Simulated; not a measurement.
# S4Sb4I4, PBE: a self-consistent calculation at fixed positions

Program: an electronic-structure code (development build), plane waves with its own PAW datasets. The cell is strained, with displaced atoms. It was generated, and needn't be a real material.

## Input

Lengths are in Å, energies in eV and positions fractional. Keys for the starting density, mixing and convergence are left out.

```yaml
crystal:
  lattice:
    - [8.608737, 0.004379, 0.014156]
    - [0.005209, 10.223672, 0.010745]
    - [0.006936, 0.004426, 4.211098]
  atoms:
    - { symbol: S, position: [0.811127, 0.062812, 0.254757] }
    - { symbol: S, position: [0.155268, 0.939456, 0.720934] }
    - { symbol: S, position: [0.326873, 0.443405, 0.190306] }
    - { symbol: S, position: [0.657617, 0.558483, 0.744617] }
    - { symbol: Sb, position: [0.108396, 0.143087, 0.235857] }
    - { symbol: Sb, position: [0.860694, 0.873437, 0.743022] }
    - { symbol: Sb, position: [0.605384, 0.387981, 0.248419] }
    - { symbol: Sb, position: [0.370505, 0.634763, 0.78042] }
    - { symbol: I, position: [0.508192, 0.832646, 0.27522] }
    - { symbol: I, position: [0.459791, 0.178017, 0.741964] }
    - { symbol: I, position: [0.0152, 0.679068, 0.258872] }
    - { symbol: I, position: [0.978609, 0.336252, 0.722398] }
kpoints:
  mp_grid: { grid: [2, 2, 4], shift: [0.0, 0.5, 0.5] }
magnetization:
  spin_polarized: false
scf:
  occupations: { method: fermi_dirac }
  lower_state_search: "off"
hamiltonian:
  pseudopotentials: { kind: paw }
  xc: pbe
basis:
  ecutwfc: 420
```

## Result

- Free energy: -59600.4588 eV per cell, -4966.7049 eV per atom (its zero depends on the PAW datasets)
- Energy extrapolated to zero smearing: -59600.4584 eV per cell
- Valence electrons: 152
- k-points at the start of the run: 8
- Spin: not polarised

Electrons near each atom are the smooth valence density's integral over a sphere (radii in Å: S 1.32, Sb 1.40, I 1.40). The spheres may overlap, only waves up to 11 Å⁻¹ are summed, and the values aren't ionic charges.

| Atom | Electrons |
|---|---|
| S 1 | 5.10 |
| S 2 | 5.11 |
| S 3 | 5.23 |
| S 4 | 5.18 |
| Sb 5 | 12.73 |
| Sb 6 | 12.76 |
| Sb 7 | 12.85 |
| Sb 8 | 12.80 |
| I 9 | 15.04 |
| I 10 | 15.04 |
| I 11 | 15.05 |
| I 12 | 15.05 |

Long-wave Fourier components of the smooth valence density, as its integral over the cell times exp(-iG·r), in electrons:

| h k l | d, Å | Re | Im |
|---|---|---|---|
| 0 1 0 | 10.224 | -1.72 | 0.68 |
| 1 0 0 | 8.609 | -0.89 | -1.91 |
| 1 1 0 | 6.588 | 5.09 | 0.06 |
| 1 -1 0 | 6.582 | 9.11 | 2.07 |
| 0 2 0 | 5.112 | -20.2 | 2.56 |
| 1 2 0 | 4.397 | -28.8 | 3.55 |
| 1 -2 0 | 4.393 | 23.4 | 6.70 |
| 2 0 0 | 4.304 | 43.3 | 4.95 |
| 0 0 1 | 4.211 | -2.42 | 0.02 |
| 2 1 0 | 3.969 | -16.6 | -0.35 |
| 2 -1 0 | 3.966 | 11.6 | 5.21 |
| 0 1 1 | 3.897 | 4.60 | -0.15 |
| 0 1 -1 | 3.891 | -10.2 | -0.44 |
| 1 0 1 | 3.788 | -1.70 | -3.21 |

This state isn't known to be the ground state.
